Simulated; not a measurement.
# H2C2MgAs2, r2SCAN: a self-consistent calculation at fixed positions

Program: an electronic-structure code (development build), plane waves with its own PAW datasets. The cell is a known structure type with other elements put in, at an estimated volume. It was generated, and needn't be a real material.

## Input

Lengths are in Å, energies in eV and positions fractional. Keys for the starting density, mixing and convergence are left out.

```yaml
crystal:
  lattice:
    - [3.110425, 0.0, 0.0]
    - [-1.555207, 2.693706, 0.0]
    - [0.0, 0.0, 32.707912]
  atoms:
    - { symbol: H, position: [0.66667, 0.33333, 0.38552] }
    - { symbol: C, position: [0.66667, 0.33333, 0.41882] }
    - { symbol: Mg, position: [0.0, 0.0, 0.45953] }
    - { symbol: C, position: [0.33333, 0.66667, 0.49966] }
    - { symbol: H, position: [0.33333, 0.66667, 0.53303] }
    - { symbol: As, position: [0.0, 0.0, 0.61502] }
    - { symbol: As, position: [0.66667, 0.33333, 0.61502] }
kpoints:
  mp_grid: { grid: [7, 7, 1], shift: [0.0, 0.0, 0.0] }
magnetization:
  spin_polarized: false
scf:
  occupations: { method: fermi_dirac }
  lower_state_search: "off"
hamiltonian:
  pseudopotentials: { kind: paw }
  xc: r2scan
basis:
  ecutwfc: 500
```

## Result

- Free energy: -12169.5591 eV per cell, -1738.5084 eV per atom (its zero depends on the PAW datasets)
- Energy extrapolated to zero smearing: -12169.5282 eV per cell
- Valence electrons: 50
- k-points at the start of the run: 8
- Spin: not polarised

Electrons near each atom are the smooth valence density's integral over a sphere (radii in Å: H 0.66, C 1.06, Mg 1.40, As 1.40). The spheres may overlap, only waves up to 11 Å⁻¹ are summed, and the values aren't ionic charges.

| Atom | Electrons |
|---|---|
| H 1 | 0.87 |
| C 2 | 3.63 |
| Mg 3 | 9.51 |
| C 4 | 3.64 |
| H 5 | 0.88 |
| As 6 | 17.76 |
| As 7 | 17.76 |

Long-wave Fourier components of the smooth valence density, as its integral over the cell times exp(-iG·r), in electrons:

| h k l | d, Å | Re | Im |
|---|---|---|---|
| 0 0 1 | 32.708 | -41.2 | 14.8 |
| 0 0 2 | 16.354 | 19.3 | -20.5 |
| 0 0 3 | 10.903 | 4.98 | 13.1 |
| 0 0 4 | 8.177 | -20.5 | 3.94 |
| 0 0 5 | 6.542 | 21.2 | -21.9 |
| 0 0 6 | 5.451 | -9.16 | 31.7 |
| 0 0 7 | 4.673 | -7.43 | -28.7 |
| 0 0 8 | 4.088 | 19.1 | 15.0 |
| 0 0 9 | 3.634 | -19.8 | 2.46 |
| 0 0 10 | 3.271 | 9.87 | -15.4 |
| 0 0 11 | 2.973 | 5.07 | 18.8 |
| 0 0 12 | 2.726 | -17.5 | -12.5 |
| 0 1 0 | 2.694 | 8.90 | -8.18 |
| 1 0 0 | 2.694 | 8.90 | 8.18 |

This state isn't known to be the ground state.
